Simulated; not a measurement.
# Al2HgS4, r2SCANh: a self-consistent calculation at fixed positions

Program: an electronic-structure code (development build), plane waves with its own PAW datasets. The cell is strained, with displaced atoms. It was generated, and needn't be a real material.

## Input

Lengths are in Å, energies in eV and positions fractional. Keys for the starting density, mixing and convergence are left out.

```yaml
crystal:
  lattice:
    - [0.002011, 5.190955, -0.033585]
    - [5.347913, 0.002011, 0.10774]
    - [2.574251, 2.627878, -5.036845]
  atoms:
    - { symbol: Al, position: [0.496938, 0.45879, 0.991735] }
    - { symbol: Hg, position: [0.001195, 0.004884, 0.003595] }
    - { symbol: Al, position: [0.71238, 0.244641, 0.520068] }
    - { symbol: S, position: [0.408471, 0.432575, 0.730492] }
    - { symbol: S, position: [0.559286, 0.125411, 0.286029] }
    - { symbol: S, position: [0.921735, 0.847976, 0.702571] }
    - { symbol: S, position: [0.115076, 0.632507, 0.260683] }
kpoints:
  mp_grid: { grid: [3, 2, 2], shift: [0, 0, 0] }
magnetization:
  spin_polarized: false
scf:
  occupations: { method: fermi_dirac }
hamiltonian:
  pseudopotentials: { kind: paw }
  xc: r2scanh
basis:
  ecutwfc: 500
```

## Result

The hybrid ran on the mesh above. Its free energy and density were then corrected to a 4×4×4 mesh, by adding the change that an r2SCAN run showed between the two meshes.

- Free energy: -18534.8599 eV per cell, -2647.8371 eV per atom (its zero depends on the PAW datasets)
- Valence electrons: 50
- k-points at the start of the run: 8
- Spin: not polarised

Electrons near each atom are the smooth valence density's integral over a sphere (radii in Å: Al 1.40, Hg 1.40, S 1.32). The spheres may overlap, only waves up to 11 Å⁻¹ are summed, and the values aren't ionic charges.

| Atom | Electrons |
|---|---|
| Al 1 | 2.85 |
| Hg 2 | 18.80 |
| Al 3 | 2.42 |
| S 4 | 5.74 |
| S 5 | 5.59 |
| S 6 | 5.34 |
| S 7 | 5.52 |

Long-wave Fourier components of the smooth valence density, as the integral over the cell of the density times exp(-iG·r), in electrons:

| h k l | d, Å | Re | Im |
|---|---|---|---|
| 0 0 1 | 5.071 | 13.4 | -0.25 |
| 0 1 0 | 4.808 | 13.6 | -0.32 |
| 0 1 1 | 4.652 | 12.7 | -1.83 |
| 1 0 1 | 4.644 | 13.9 | -1.67 |
| 1 0 0 | 4.597 | 13.8 | -0.40 |
| 1 1 1 | 3.726 | 14.7 | 0.71 |
| 1 -1 0 | 3.721 | 14.4 | -2.96 |
| 1 -1 1 | 3.054 | 12.7 | 10.9 |
| 1 1 0 | 3.030 | 14.2 | 9.99 |
| 1 1 2 | 2.976 | 13.0 | -10.9 |
| 1 -1 -1 | 2.949 | 13.4 | -8.66 |
| 0 1 -1 | 2.910 | 12.1 | 0.88 |
| 1 0 2 | 2.849 | 12.4 | -0.79 |
| 1 0 -1 | 2.816 | 12.1 | -0.66 |

This state isn't known to be the ground state.
